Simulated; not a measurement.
# MgN2Be2, PBE: a self-consistent calculation at fixed positions

Program: an electronic-structure code (development build), plane waves with its own PAW datasets. The cell is strained, with displaced atoms. It was generated, and needn't be a real material.

## Input

Lengths are in Å, energies in eV and positions fractional. Keys for the starting density, mixing and convergence are left out.

```yaml
crystal:
  lattice:
    - [1.508242, 2.501816, 0.01772]
    - [-1.428522, 2.455789, 0.01221]
    - [0.009487, 0.02975, 5.057219]
  atoms:
    - { symbol: Mg, position: [0.003431, 0.989193, 0.995462] }
    - { symbol: "N", position: [0.336533, 0.323868, 0.280253] }
    - { symbol: "N", position: [0.688218, 0.652462, 0.727449] }
    - { symbol: Be, position: [0.323624, 0.355023, 0.639009] }
    - { symbol: Be, position: [0.684163, 0.657405, 0.377743] }
kpoints:
  mp_grid: { grid: [7, 7, 4], shift: [0.0, 0.0, 0.0] }
magnetization:
  spin_polarized: false
scf:
  occupations: { method: fermi_dirac }
  lower_state_search: "off"
hamiltonian:
  pseudopotentials: { kind: paw }
  xc: pbe
basis:
  ecutwfc: 420
```

## Result

- Free energy: -2882.2893 eV per cell, -576.4579 eV per atom (its zero depends on the PAW datasets)
- Energy extrapolated to zero smearing: -2882.2893 eV per cell
- Valence electrons: 24
- k-points at the start of the run: 99
- Spin: not polarised

Electrons near each atom are the smooth valence density's integral over a sphere (radii in Å: Mg 1.40, N 1.02, Be 1.31). The spheres may overlap, only waves up to 11 Å⁻¹ are summed, and the values aren't ionic charges.

| Atom | Electrons |
|---|---|
| Mg 1 | 9.82 |
| N 2 | 5.16 |
| N 3 | 5.21 |
| Be 4 | 3.82 |
| Be 5 | 3.79 |

Long-wave Fourier components of the smooth valence density, as the integral over the cell of the density times exp(-iG·r), in electrons:

| h k l | d, Å | Re | Im |
|---|---|---|---|
| 0 0 1 | 5.057 | 5.34 | 0.35 |
| 1 0 0 | 2.562 | 3.55 | 0.09 |
| 0 0 2 | 2.529 | 0.76 | 0.67 |
| 0 1 0 | 2.491 | 3.07 | 0.23 |
| 1 1 0 | 2.478 | 3.01 | 0.32 |
| 1 0 1 | 2.294 | 2.43 | 0.45 |
| 1 0 -1 | 2.277 | 11.1 | -0.59 |
| 0 1 1 | 2.237 | 2.68 | 0.34 |
| 1 1 1 | 2.236 | 10.7 | 0.35 |
| 0 1 -1 | 2.232 | 10.8 | 0.73 |
| 1 1 -1 | 2.215 | 2.79 | 0.04 |
| 1 0 2 | 1.808 | 7.73 | -0.12 |
| 1 0 -2 | 1.791 | 5.83 | -0.44 |
| 1 1 2 | 1.780 | 6.11 | 0.51 |

This state isn't known to be the ground state.
